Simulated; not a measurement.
# Sc8Pt12Si8, a composed functional: a self-consistent calculation at fixed positions

Program: an electronic-structure code (development build), plane waves with its own PAW datasets. The cell is a slab in vacuum. It was generated, and needn't be a real material.

## Input

Lengths are in Å, energies in eV and positions fractional. Keys for the starting density, mixing and convergence are left out.

```yaml
crystal:
  lattice:
    - [7.238346, 0.0, 0.0]
    - [0.08484, 8.378676, 0.0]
    - [0.0, 0.0, 15.151735]
  atoms:
    - { symbol: Sc, position: [0.620475, 0.160304, 0.161961] }
    - { symbol: Sc, position: [0.904132, 0.201459, 0.372824] }
    - { symbol: Sc, position: [0.765857, 0.834902, 0.120649] }
    - { symbol: Sc, position: [0.067876, 0.853487, 0.334747] }
    - { symbol: Sc, position: [0.974265, 0.320452, 0.056147] }
    - { symbol: Sc, position: [0.261053, 0.332575, 0.278277] }
    - { symbol: Sc, position: [0.10708, 0.664647, 0.00373] }
    - { symbol: Sc, position: [0.413975, 0.677933, 0.224485] }
    - { symbol: Pt, position: [0.339894, 0.429136, 0.103827] }
    - { symbol: Pt, position: [0.62953, 0.424279, 0.306881] }
    - { symbol: Pt, position: [0.05507, 0.592192, 0.18406] }
    - { symbol: Pt, position: [0.361397, 0.606912, 0.388252] }
    - { symbol: Pt, position: [0.990921, 0.090589, 0.202044] }
    - { symbol: Pt, position: [0.279819, 0.097487, 0.41536] }
    - { symbol: Pt, position: [0.414744, 0.918713, 0.075038] }
    - { symbol: Pt, position: [0.701288, 0.92621, 0.278813] }
    - { symbol: Pt, position: [0.047244, 0.00836, 0.023016] }
    - { symbol: Pt, position: [0.336024, 0.007667, 0.256785] }
    - { symbol: Pt, position: [0.694955, 0.499724, 0.134912] }
    - { symbol: Pt, position: [0.978243, 0.513819, 0.349694] }
    - { symbol: Si, position: [0.253013, 0.150125, 0.12408] }
    - { symbol: Si, position: [0.538281, 0.178961, 0.334864] }
    - { symbol: Si, position: [0.122374, 0.848154, 0.15352] }
    - { symbol: Si, position: [0.450589, 0.863442, 0.364706] }
    - { symbol: Si, position: [0.603138, 0.354609, 0.009592] }
    - { symbol: Si, position: [0.902742, 0.363456, 0.228272] }
    - { symbol: Si, position: [0.497113, 0.65822, 0.049824] }
    - { symbol: Si, position: [0.788941, 0.656314, 0.265794] }
kpoints:
  mp_grid: { grid: [3, 2, 1], shift: [0.5, 0.5, 0.0] }
magnetization:
  spin_polarized: false
scf:
  occupations: { method: fermi_dirac }
  lower_state_search: "off"
hamiltonian:
  pseudopotentials: { kind: paw }
  xc: { exchange: r2scan, correlation: pbesol }
basis:
  ecutwfc: 500
```

## Result

- Free energy: -172896.5267 eV per cell, -6174.8760 eV per atom (its zero depends on the PAW datasets)
- Energy extrapolated to zero smearing: -172896.2428 eV per cell
- Valence electrons: 336
- k-points at the start of the run: 3
- Spin: not polarised

Electrons near each atom are the smooth valence density's integral over a sphere (radii in Å: Sc 1.40, Pt 1.40, Si 1.40). The spheres may overlap, only waves up to 11 Å⁻¹ are summed, and the values aren't ionic charges.

| Atom | Electrons |
|---|---|
| Sc 1 | 9.74 |
| Sc 2 | 9.57 |
| Sc 3 | 9.82 |
| Sc 4 | 9.62 |
| Sc 5 | 9.63 |
| Sc 6 | 9.80 |
| Sc 7 | 9.40 |
| Sc 8 | 9.86 |
| Pt 9 | 17.35 |
| Pt 10 | 17.54 |
| Pt 11 | 17.61 |
| Pt 12 | 17.07 |
| Pt 13 | 17.57 |
| Pt 14 | 17.17 |
| Pt 15 | 17.30 |
| Pt 16 | 17.49 |
| Pt 17 | 17.09 |
| Pt 18 | 17.77 |
| Pt 19 | 17.62 |
| Pt 20 | 17.40 |
| Si 21 | 4.29 |
| Si 22 | 4.30 |
| Si 23 | 4.29 |
| Si 24 | 4.33 |
| Si 25 | 3.37 |
| Si 26 | 4.63 |
| Si 27 | 3.95 |
| Si 28 | 4.56 |

Long-wave Fourier components of the smooth valence density, as its integral over the cell times exp(-iG·r), in electrons:

| h k l | d, Å | Re | Im |
|---|---|---|---|
| 0 0 1 | 15.152 | 51.0 | -233 |
| 0 1 0 | 8.379 | 0.79 | -0.24 |
| 0 0 2 | 7.576 | -49.6 | -17.1 |
| 0 1 1 | 7.332 | 2.24 | 12.6 |
| 0 1 -1 | 7.332 | 5.73 | 4.61 |
| 1 0 0 | 7.238 | 9.23 | -29.3 |
| 1 0 1 | 6.531 | 3.27 | 5.60 |
| 1 0 -1 | 6.531 | 19.1 | 3.44 |
| 0 1 2 | 5.619 | 8.94 | 0.45 |
| 0 1 -2 | 5.619 | 0.77 | 1.50 |
| 1 1 0 | 5.505 | 10.3 | -21.3 |
| 1 -1 0 | 5.450 | -2.26 | -8.39 |
| 1 0 2 | 5.233 | 21.4 | -21.1 |
| 1 0 -2 | 5.233 | -4.04 | -27.4 |

This state isn't known to be the ground state.
